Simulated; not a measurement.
# In2O8Tm2, r2SCAN: a self-consistent calculation at fixed positions

Program: an electronic-structure code (development build), plane waves with its own PAW datasets. The cell is a known structure type with other elements put in, then strained and with its atoms displaced. It was generated, and needn't be a real material.

## Input

Lengths are in Å, energies in eV and positions fractional. Keys for the starting density, mixing and convergence are left out.

```yaml
crystal:
  lattice:
    - [-3.55364, 3.814081, 3.221783]
    - [3.626683, -3.728311, 3.207413]
    - [3.44644, 3.621111, -3.124945]
  atoms:
    - { symbol: In, position: [0.48318, 0.490126, 0.989199] }
    - { symbol: In, position: [0.245988, 0.750183, 0.502504] }
    - { symbol: O, position: [0.547453, 0.353396, 0.212349] }
    - { symbol: O, position: [0.147952, 0.437529, 0.345644] }
    - { symbol: O, position: [0.162269, 0.355479, 0.818232] }
    - { symbol: O, position: [0.098706, 0.772368, 0.707917] }
    - { symbol: O, position: [0.20442, 0.8952, 0.316051] }
    - { symbol: O, position: [0.655309, 0.445255, 0.816996] }
    - { symbol: O, position: [0.627666, 0.916987, 0.739752] }
    - { symbol: O, position: [0.64188, 0.856331, 0.207534] }
    - { symbol: Tm, position: [0.971978, 0.005912, 0.998558] }
    - { symbol: Tm, position: [0.747299, 0.28357, 0.492028] }
kpoints:
  mp_grid: { grid: [4, 4, 4], shift: [0.0, 0.5, 0.5] }
magnetization:
  spin_polarized: false
scf:
  occupations: { method: fermi_dirac }
  lower_state_search: standard
hamiltonian:
  pseudopotentials: { kind: paw }
  xc: r2scan
basis:
  ecutwfc: 500
```

## Result

- Free energy: -41599.1137 eV per cell, -3466.5928 eV per atom (its zero depends on the PAW datasets)
- Energy extrapolated to zero smearing: -41598.7030 eV per cell
- Valence electrons: 120
- k-points at the start of the run: 32
- Spin: not polarised

Electrons near each atom are the smooth valence density's integral over a sphere (radii in Å: In 1.40, O 0.95, Tm 1.40). The spheres may overlap, only waves up to 11 Å⁻¹ are summed, and the values aren't ionic charges.

| Atom | Electrons |
|---|---|
| In 1 | 14.23 |
| In 2 | 14.70 |
| O 3 | 5.75 |
| O 4 | 5.97 |
| O 5 | 5.84 |
| O 6 | 5.83 |
| O 7 | 5.79 |
| O 8 | 5.85 |
| O 9 | 5.67 |
| O 10 | 5.69 |
| Tm 11 | 20.81 |
| Tm 12 | 20.81 |

Long-wave Fourier components of the smooth valence density, as its integral over the cell times exp(-iG·r), in electrons:

| h k l | d, Å | Re | Im |
|---|---|---|---|
| 1 -1 0 | 5.200 | -0.77 | 0.59 |
| 0 0 1 | 5.047 | 0.19 | 0.67 |
| 1 0 0 | 4.927 | 5.37 | 8.34 |
| 0 1 0 | 4.812 | 1.45 | -6.83 |
| 0 1 -1 | 4.797 | 12.5 | 5.59 |
| 1 0 -1 | 4.700 | 5.70 | -4.38 |
| 1 -1 1 | 3.715 | 54.3 | 8.98 |
| 1 -1 -1 | 3.535 | 54.4 | 7.51 |
| 1 1 -1 | 3.213 | 0.22 | 6.44 |
| 2 -1 0 | 2.973 | 5.57 | 1.92 |
| 1 -2 1 | 2.941 | -5.42 | 6.80 |
| 1 0 1 | 2.940 | 1.45 | 2.60 |
| 1 -2 0 | 2.897 | 9.08 | 5.07 |
| 2 -1 -1 | 2.874 | 0.36 | 7.55 |

This state isn't known to be the ground state.
